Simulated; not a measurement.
# BrNC7H4, RPBE: a self-consistent calculation at fixed positions

Program: an electronic-structure code (development build), plane waves with its own PAW datasets. The cell is strained, with displaced atoms. It was generated, and needn't be a real material.

## Input

Lengths are in Å, energies in eV and positions fractional. Keys for the starting density, mixing and convergence are left out.

```yaml
crystal:
  lattice:
    - [4.792787, 4.243279, 0.003198]
    - [4.76349, -4.210639, -0.033804]
    - [0.035794, -0.017814, -4.131084]
  atoms:
    - { symbol: Br, position: [0.265951, 0.276847, 0.991438] }
    - { symbol: "N", position: [0.588592, 0.590598, 0.166176] }
    - { symbol: C, position: [0.085755, 0.075941, 0.780167] }
    - { symbol: C, position: [0.149746, 0.883371, 0.706353] }
    - { symbol: C, position: [0.878901, 0.164512, 0.710629] }
    - { symbol: H, position: [0.310274, 0.82102, 0.786173] }
    - { symbol: H, position: [0.81901, 0.31665, 0.774752] }
    - { symbol: C, position: [0.046044, 0.75014, 0.576147] }
    - { symbol: C, position: [0.748169, 0.041665, 0.541282] }
    - { symbol: H, position: [0.09377, 0.59274, 0.49994] }
    - { symbol: H, position: [0.599934, 0.098018, 0.516327] }
    - { symbol: C, position: [0.827379, 0.816545, 0.455244] }
    - { symbol: C, position: [0.704961, 0.665366, 0.293775] }
kpoints:
  mp_grid: { grid: [3, 3, 4], shift: [0.0, 0.0, 0.5] }
magnetization:
  spin_polarized: false
scf:
  occupations: { method: fermi_dirac }
  lower_state_search: "off"
hamiltonian:
  pseudopotentials: { kind: paw }
  xc: rpbe
basis:
  ecutwfc: 420
```

## Result

- Free energy: -5001.2314 eV per cell, -384.7101 eV per atom (its zero depends on the PAW datasets)
- Energy extrapolated to zero smearing: -5001.2314 eV per cell
- Valence electrons: 44
- k-points at the start of the run: 18
- Spin: not polarised

Electrons near each atom are the smooth valence density's integral over a sphere (radii in Å: Br 1.40, N 1.02, C 1.06, H 0.66). The spheres may overlap, only waves up to 11 Å⁻¹ are summed, and the values aren't ionic charges.

| Atom | Electrons |
|---|---|
| Br 1 | 6.09 |
| N 2 | 5.50 |
| C 3 | 4.63 |
| C 4 | 5.18 |
| C 5 | 4.72 |
| H 6 | 0.86 |
| H 7 | 0.95 |
| C 8 | 4.82 |
| C 9 | 4.60 |
| H 10 | 0.91 |
| H 11 | 1.03 |
| C 12 | 4.41 |
| C 13 | 5.22 |

Long-wave Fourier components of the smooth valence density, as its integral over the cell times exp(-iG·r), in electrons:

| h k l | d, Å | Re | Im |
|---|---|---|---|
| 1 0 0 | 6.354 | 7.18 | 3.44 |
| 0 1 0 | 6.310 | 5.75 | 3.31 |
| 1 1 0 | 4.778 | 3.24 | -0.03 |
| 1 -1 0 | 4.227 | 11.6 | -0.81 |
| 0 0 1 | 4.131 | -4.93 | 5.49 |
| 0 1 1 | 3.479 | -0.41 | 2.70 |
| 1 0 1 | 3.465 | 0.43 | 2.36 |
| 1 0 -1 | 3.461 | -11.8 | -17.2 |
| 0 1 -1 | 3.433 | -11.0 | -16.8 |
| 2 0 0 | 3.177 | -5.18 | -5.63 |
| 0 2 0 | 3.155 | -4.47 | -5.60 |
| 1 1 1 | 3.143 | -3.63 | -0.34 |
| 1 1 -1 | 3.107 | -0.19 | -15.5 |
| 2 1 0 | 2.987 | 3.17 | 3.78 |

This state isn't known to be the ground state.
